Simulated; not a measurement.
# Zn2Se2O8Li2, a composed functional: a self-consistent calculation at fixed positions

Program: an electronic-structure code (development build), plane waves with its own PAW datasets. The cell is a slab in vacuum. It was generated, and needn't be a real material.

## Input

Lengths are in Å, energies in eV and positions fractional. Keys for the starting density, mixing and convergence are left out.

```yaml
crystal:
  lattice:
    - [4.338242, 0.0, 0.0]
    - [-0.341823, -8.038342, 0.0]
    - [0.0, 0.0, 15.951794]
  atoms:
    - { symbol: Zn, position: [0.51298, 0.18054, 0.261723] }
    - { symbol: Zn, position: [0.953045, 0.871164, 0.114862] }
    - { symbol: Se, position: [0.977542, 0.276333, 0.116141] }
    - { symbol: Se, position: [0.483493, 0.776623, 0.263589] }
    - { symbol: O, position: [0.177294, 0.136571, 0.068493] }
    - { symbol: O, position: [0.272765, 0.87324, 0.198108] }
    - { symbol: O, position: [0.797892, 0.166551, 0.166561] }
    - { symbol: O, position: [0.661213, 0.865518, 0.02266] }
    - { symbol: O, position: [0.186231, 0.408237, 0.16356] }
    - { symbol: O, position: [0.646089, 0.652171, 0.215057] }
    - { symbol: O, position: [0.779873, 0.365807, 0.059283] }
    - { symbol: O, position: [0.263582, 0.60534, 0.027323] }
    - { symbol: Li, position: [0.447974, 0.50825, 0.112006] }
    - { symbol: Li, position: [0.008744, 0.53004, 0.260988] }
kpoints:
  mp_grid: { grid: [4, 3, 1], shift: [0.0, 0.0, 0.0] }
magnetization:
  spin_polarized: false
scf:
  occupations: { method: cold, width: 0.098 }
  lower_state_search: "off"
hamiltonian:
  pseudopotentials: { kind: paw }
  xc: { exchange: r2scan, correlation: pbesol }
basis:
  ecutwfc: 500
```

## Result

- Free energy: -22577.3889 eV per cell, -1612.6706 eV per atom (its zero depends on the PAW datasets)
- Energy extrapolated to zero smearing: -22577.3854 eV per cell
- Valence electrons: 110
- k-points at the start of the run: 7
- Spin: not polarised

Electrons near each atom are the smooth valence density's integral over a sphere (radii in Å: Zn 1.40, Se 1.40, O 0.95, Li 1.40). The spheres may overlap, only waves up to 11 Å⁻¹ are summed, and the values aren't ionic charges.

| Atom | Electrons |
|---|---|
| Zn 1 | 10.97 |
| Zn 2 | 11.21 |
| Se 3 | 20.98 |
| Se 4 | 17.56 |
| O 5 | 5.80 |
| O 6 | 5.91 |
| O 7 | 6.37 |
| O 8 | 5.28 |
| O 9 | 6.06 |
| O 10 | 6.15 |
| O 11 | 6.15 |
| O 12 | 5.24 |
| Li 13 | 4.87 |
| Li 14 | 2.76 |

Long-wave Fourier components of the smooth valence density, as its integral over the cell times exp(-iG·r), in electrons:

| h k l | d, Å | Re | Im |
|---|---|---|---|
| 0 0 1 | 15.952 | 52.6 | -78.2 |
| 0 1 0 | 8.038 | 5.30 | -1.56 |
| 0 0 2 | 7.976 | -20.9 | -51.8 |
| 0 1 1 | 7.178 | 0.02 | -12.4 |
| 0 1 -1 | 7.178 | 0.24 | -1.81 |
| 0 1 2 | 5.662 | -17.6 | -7.85 |
| 0 1 -2 | 5.662 | 8.61 | -6.38 |
| 0 0 3 | 5.317 | -13.7 | -4.04 |
| 0 1 3 | 4.435 | -18.9 | 12.2 |
| 0 1 -3 | 4.435 | 17.6 | 7.43 |
| 1 0 0 | 4.334 | -1.11 | 1.94 |
| 1 0 1 | 4.183 | 17.7 | 9.06 |
| 1 0 -1 | 4.183 | 16.1 | -5.09 |
| 0 2 0 | 4.019 | -28.9 | 9.78 |

This state isn't known to be the ground state.
